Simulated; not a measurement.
# Bi2O9SrTa2, a composed functional: a self-consistent calculation at fixed positions

Program: an electronic-structure code (development build), plane waves with its own PAW datasets. The cell is strained, with displaced atoms. It was generated, and needn't be a real material.

## Input

Lengths are in Å, energies in eV and positions fractional. Keys for the starting density, mixing and convergence are left out.

```yaml
crystal:
  lattice:
    - [-2.02837611, 1.98530188, 12.63244776]
    - [1.94708901, -2.03266459, 12.62714902]
    - [2.00219628, 2.00648476, -12.63984548]
  atoms:
    - { symbol: Bi, position: [0.20124189, 0.19021762, 0.9822779] }
    - { symbol: Bi, position: [0.7877569, 0.80541976, 0.99691017] }
    - { symbol: O, position: [0.50430554, 0.50354576, 0.00776666] }
    - { symbol: O, position: [0.35892266, 0.34199222, 0.00708938] }
    - { symbol: O, position: [0.64124118, 0.6464145, 0.98340886] }
    - { symbol: Sr, position: [0.99398717, 0.98550421, 0.98333685] }
    - { symbol: O, position: [0.75327907, 0.24836785, 0.50379309] }
    - { symbol: O, position: [0.24443739, 0.76225228, 0.50363255] }
    - { symbol: O, position: [0.56954177, 0.09292451, 0.51001887] }
    - { symbol: O, position: [0.06890575, 0.5666601, 0.47830295] }
    - { symbol: O, position: [0.43573769, 0.92914316, 0.51486596] }
    - { symbol: O, position: [0.91427477, 0.43509259, 0.49412493] }
    - { symbol: Ta, position: [0.41404896, 0.41907238, 0.00519368] }
    - { symbol: Ta, position: [0.60515622, 0.60480456, 0.04023491] }
kpoints:
  mp_grid: { grid: [5, 5, 6], shift: [0.5, 0.0, 0.5] }
magnetization:
  spin_polarized: false
scf:
  occupations: { method: fermi_dirac, width: 0.074 }
  lower_state_search: "off"
hamiltonian:
  pseudopotentials: { kind: paw }
  xc: { exchange: r2scan, correlation: pbe }
basis:
  ecutwfc: 500
```

## Result

- Free energy: -53386.2179 eV per cell, -3813.3013 eV per atom (its zero depends on the PAW datasets)
- Energy extrapolated to zero smearing: -53386.2153 eV per cell
- Valence electrons: 120
- k-points at the start of the run: 75
- Spin: not polarised

Electrons near each atom are the smooth valence density's integral over a sphere (radii in Å: Bi 1.40, O 0.95, Sr 1.40, Ta 1.40). The spheres may overlap, only waves up to 11 Å⁻¹ are summed, and the values aren't ionic charges.

| Atom | Electrons |
|---|---|
| Bi 1 | 12.51 |
| Bi 2 | 12.48 |
| O 3 | 5.77 |
| O 4 | 5.91 |
| O 5 | 5.88 |
| Sr 6 | 8.02 |
| O 7 | 5.71 |
| O 8 | 5.72 |
| O 9 | 5.84 |
| O 10 | 5.84 |
| O 11 | 5.84 |
| O 12 | 5.82 |
| Ta 13 | 12.30 |
| Ta 14 | 12.39 |

Long-wave Fourier components of the smooth valence density, as the integral over the cell of the density times exp(-iG·r), in electrons:

| h k l | d, Å | Re | Im |
|---|---|---|---|
| 1 1 -1 | 12.630 | 1.52 | 0.34 |
| 2 2 -2 | 6.315 | 6.82 | 0.05 |
| 3 3 -3 | 4.210 | -23.1 | 1.58 |
| 0 1 -1 | 3.945 | -13.2 | -2.51 |
| 1 0 0 | 3.940 | -14.1 | 2.06 |
| 1 0 -1 | 3.905 | -14.9 | -0.77 |
| 0 1 0 | 3.898 | -12.0 | 0.99 |
| 1 2 -2 | 3.612 | -3.04 | 0.80 |
| 2 1 -1 | 3.602 | -3.00 | 0.31 |
| 2 1 -2 | 3.584 | -2.04 | 0.19 |
| 1 2 -1 | 3.566 | -4.95 | 1.19 |
| 4 4 -4 | 3.157 | -11.1 | 2.44 |
| 2 3 -3 | 3.138 | 26.3 | 0.72 |
| 3 2 -2 | 3.126 | 28.0 | -0.08 |

This state isn't known to be the ground state.
